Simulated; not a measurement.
# B2W, r2SCAN with spin-orbit coupling: a self-consistent calculation at fixed positions

Program: an electronic-structure code (development build), plane waves with its own PAW datasets. The cell is a known structure type with other elements put in, then strained and with its atoms displaced. It was generated, and needn't be a real material.

## Input

Lengths are in Å, energies in eV and positions fractional. Keys for the starting density, mixing and convergence are left out.

```yaml
crystal:
  lattice:
    - [0.021404, 2.699042, -0.023043]
    - [2.721109, 0.021404, 0.018441]
    - [1.348792, 1.388293, -3.36704]
  atoms:
    - { symbol: B, position: [0.34962, 0.322209, 0.32972] }
    - { symbol: B, position: [0.679487, 0.669336, 0.663715] }
    - { symbol: W, position: [0.998199, 0.995606, 0.007764] }
kpoints:
  mp_grid: { grid: [7, 7, 5], shift: [0.0, 0.5, 0.0] }
magnetization:
  noncollinear: true
  spin_orbit: true
scf:
  occupations: { method: gaussian, width: 0.0987 }
hamiltonian:
  pseudopotentials: { kind: paw_fr }
  xc: r2scan
basis:
  ecutwfc: 500
```

## Result

- Free energy: -10683.3161 eV per cell, -3561.1054 eV per atom (its zero depends on the PAW datasets)
- Energy extrapolated to zero smearing: -10683.3140 eV per cell
- Valence electrons: 20
- k-points at the start of the run: 123
- Spin: spinor wavefunctions, with every site's spin moment under 0.01 μB

Electrons near each atom are the smooth valence density's integral over a sphere (radii in Å: B 1.15, W 1.40). The spheres may overlap, only waves up to 11 Å⁻¹ are summed, and the values aren't ionic charges.

| Atom | Electrons |
|---|---|
| B 1 | 3.32 |
| B 2 | 3.26 |
| W 3 | 13.67 |

Long-wave Fourier components of the smooth valence density, as its integral over the cell times exp(-iG·r), in electrons:

| h k l | d, Å | Re | Im |
|---|---|---|---|
| 0 0 1 | 3.364 | 6.78 | -0.47 |
| 0 1 0 | 2.534 | 5.04 | 0.14 |
| 1 0 1 | 2.519 | 4.93 | -0.14 |
| 0 1 1 | 2.510 | 4.80 | -0.18 |
| 1 0 0 | 2.490 | 4.81 | 0.17 |
| 1 1 1 | 1.931 | 4.47 | -0.08 |
| 1 -1 0 | 1.901 | 4.25 | -0.16 |
| 0 1 -1 | 1.742 | 3.30 | 0.20 |
| 1 0 2 | 1.739 | 3.27 | -0.26 |
| 0 1 2 | 1.719 | 3.11 | -0.14 |
| 1 0 -1 | 1.710 | 3.06 | 0.09 |
| 0 0 2 | 1.682 | 2.34 | -0.25 |
| 1 1 2 | 1.677 | 2.40 | -0.16 |
| 1 1 0 | 1.673 | 2.37 | 0.12 |

This state isn't known to be the ground state.
